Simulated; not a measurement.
# Cl6Ti2, PBE +U with spin-orbit coupling: a self-consistent calculation at fixed positions

Program: an electronic-structure code (development build), plane waves with its own PAW datasets. The cell is a known structure type with other elements put in, at an estimated volume. It was generated, and needn't be a real material.

## Input

Lengths are in Å, energies in eV and positions fractional. Keys for the starting density, mixing and convergence are left out.

```yaml
crystal:
  lattice:
    - [6.843891, 0.0, 0.0]
    - [-3.421945, 1.975657, 5.727429]
    - [-3.421945, -5.926985, 0.0]
  atoms:
    - { symbol: Cl, position: [0.0603, 0.75, 0.25] }
    - { symbol: Cl, position: [0.9397, 0.75, 0.6897] }
    - { symbol: Cl, position: [0.5, 0.75, 0.8103] }
    - { symbol: Cl, position: [0.9397, 0.25, 0.75] }
    - { symbol: Cl, position: [0.0603, 0.25, 0.3103] }
    - { symbol: Cl, position: [0.5, 0.25, 0.1897] }
    - { symbol: Ti, position: [0.0, 0.0, 0.0], spin: 1, spin_axis: [1.0, 0.0, 0.0] }
    - { symbol: Ti, position: [0.0, 0.5, 0.5], spin: 1, spin_axis: [1.0, 0.0, 0.0] }
kpoints:
  mp_grid: { grid: [4, 3, 3], shift: [0.0, 0.5, 0.0] }
magnetization:
  noncollinear: true
  spin_orbit: true
scf:
  occupations: { method: fermi_dirac }
hamiltonian:
  pseudopotentials: { kind: paw_fr }
  xc: pbe
  hubbard:
    projectors: all-electron-ortho-atomic
    sites: [{ species: Ti, l: d, u_eff: 4.92 }]
basis:
  ecutwfc: 420
```

## Result

- Free energy: -11482.2840 eV per cell, -1435.2855 eV per atom (its zero depends on the PAW datasets)
- Energy extrapolated to zero smearing: -11482.2840 eV per cell
- Valence electrons: 66
- k-points at the start of the run: 19
- Spin: spinor wavefunctions, with every site's spin moment under 0.01 μB

Electrons near each atom are the smooth valence density's integral over a sphere (radii in Å: Cl 1.28, Ti 1.40). The spheres may overlap, only waves up to 11 Å⁻¹ are summed, and the values aren't ionic charges.

| Atom | Electrons |
|---|---|
| Cl 1 | 6.26 |
| Cl 2 | 6.26 |
| Cl 3 | 6.26 |
| Cl 4 | 6.26 |
| Cl 5 | 6.26 |
| Cl 6 | 6.26 |
| Ti 7 | 10.53 |
| Ti 8 | 10.53 |

Eigenvalues of the Hubbard occupation matrices (spin and orbital together):

- Ti 7 3d: 0.06 0.08 0.08 0.09 0.09 0.20 0.21 0.21 0.21 0.99
- Ti 8 3d: 0.06 0.08 0.08 0.09 0.09 0.20 0.21 0.21 0.21 0.99

Long-wave Fourier components of the smooth valence density, as its integral over the cell times exp(-iG·r), in electrons:

| h k l | d, Å | Re | Im |
|---|---|---|---|
| 1 -1 -1 | 4.879 | 27.7 | 0.00 |
| 1 0 0 | 4.879 | 27.7 | 0.00 |
| 0 1 -1 | 4.879 | 27.7 | 0.00 |
| 0 1 1 | 3.478 | 8.39 | 0.00 |
| 1 -2 0 | 3.478 | 8.39 | 0.00 |
| 1 1 -1 | 3.478 | 8.39 | 0.00 |
| 1 -1 1 | 3.422 | 6.05 | 0.00 |
| 1 0 -2 | 3.422 | 6.05 | 0.00 |
| 2 -1 -1 | 3.422 | 6.05 | 0.00 |
| 1 0 1 | 2.938 | -9.67 | 0.00 |
| 1 -1 -2 | 2.938 | 9.67 | 0.00 |
| 2 -2 -1 | 2.938 | -9.67 | 0.00 |
| 2 0 -1 | 2.938 | 9.67 | 0.00 |
| 1 1 -2 | 2.938 | -9.67 | 0.00 |

This state isn't known to be the ground state.
